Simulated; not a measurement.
# La2CuBrO2, r2SCAN +U: a self-consistent calculation at fixed positions

Program: an electronic-structure code (development build), plane waves with its own PAW datasets. The cell is a known structure type with other elements put in, then strained and with its atoms displaced. It was generated, and needn't be a real material.

## Input

Lengths are in Å, energies in eV and positions fractional. Keys for the starting density, mixing and convergence are left out.

```yaml
crystal:
  lattice:
    - [2.036557, 3.493676, -0.008193]
    - [-2.005272, 3.475614, -0.002766]
    - [-2.028519, 1.137568, 9.393274]
  atoms:
    - { symbol: La, position: [0.728467, 0.522168, 0.243925] }
    - { symbol: La, position: [0.25291, 0.488764, 0.767732] }
    - { symbol: Cu, position: [0.50605, 0.01255, 0.510424] }
    - { symbol: Br, position: [0.976806, 0.044654, 0.005178] }
    - { symbol: O, position: [0.418463, 0.121339, 0.312211] }
    - { symbol: O, position: [0.559808, 0.89159, 0.695373] }
kpoints:
  mp_grid: { grid: [5, 5, 2], shift: [0.5, 0.5, 0.5] }
magnetization:
  spin_polarized: true
scf:
  occupations: { method: fermi_dirac, width: 0.1498 }
hamiltonian:
  pseudopotentials: { kind: paw }
  xc: r2scan
  hubbard:
    projectors: all-electron-ortho-atomic
    sites: [{ species: Cu, l: d, u: 3.68, j: 0.48 }]
basis:
  ecutwfc: 500
```

## Result

- Free energy: -23097.6133 eV per cell, -3849.6022 eV per atom (its zero depends on the PAW datasets)
- Energy extrapolated to zero smearing: -23097.4541 eV per cell
- Valence electrons: 60
- k-points at the start of the run: 25
- Spin: collinear, with every site's spin moment under 0.01 μB

Electrons near each atom are the smooth valence density's integral over a sphere (radii in Å: La 1.40, Cu 1.40, Br 1.40, O 0.95). The spheres may overlap, only waves up to 11 Å⁻¹ are summed, and the values aren't ionic charges.

| Atom | Electrons |
|---|---|
| La 1 | 8.22 |
| La 2 | 8.23 |
| Cu 3 | 19.21 |
| Br 4 | 6.20 |
| O 5 | 5.73 |
| O 6 | 5.79 |

Eigenvalues of the Hubbard occupation matrices (spin up; spin down):

- Cu 3 3d: 0.86 0.99 0.99 1.00 1.00; 0.86 0.99 0.99 1.00 1.00

Long-wave Fourier components of the smooth valence density, as its integral over the cell times exp(-iG·r), in electrons:

| h k l | d, Å | Re | Im |
|---|---|---|---|
| 0 0 1 | 9.392 | -14.9 | 1.05 |
| 0 0 2 | 4.696 | 0.02 | -1.14 |
| 1 0 0 | 3.481 | -21.5 | 0.46 |
| 1 1 0 | 3.459 | -21.5 | 1.05 |
| 0 1 1 | 3.457 | -20.2 | 1.62 |
| 1 0 -1 | 3.409 | 16.1 | 0.77 |
| 0 1 0 | 3.380 | 16.2 | -2.15 |
| 1 1 1 | 3.380 | 14.6 | -3.23 |
| 1 0 1 | 3.137 | 25.6 | -1.02 |
| 0 0 3 | 3.131 | -5.34 | 2.25 |
| 1 1 -1 | 3.127 | 27.2 | -0.53 |
| 0 1 2 | 3.123 | 24.8 | -4.95 |
| 1 0 -2 | 2.985 | -8.74 | -0.41 |
| 0 1 -1 | 2.962 | -9.96 | -0.56 |

This state isn't known to be the ground state.
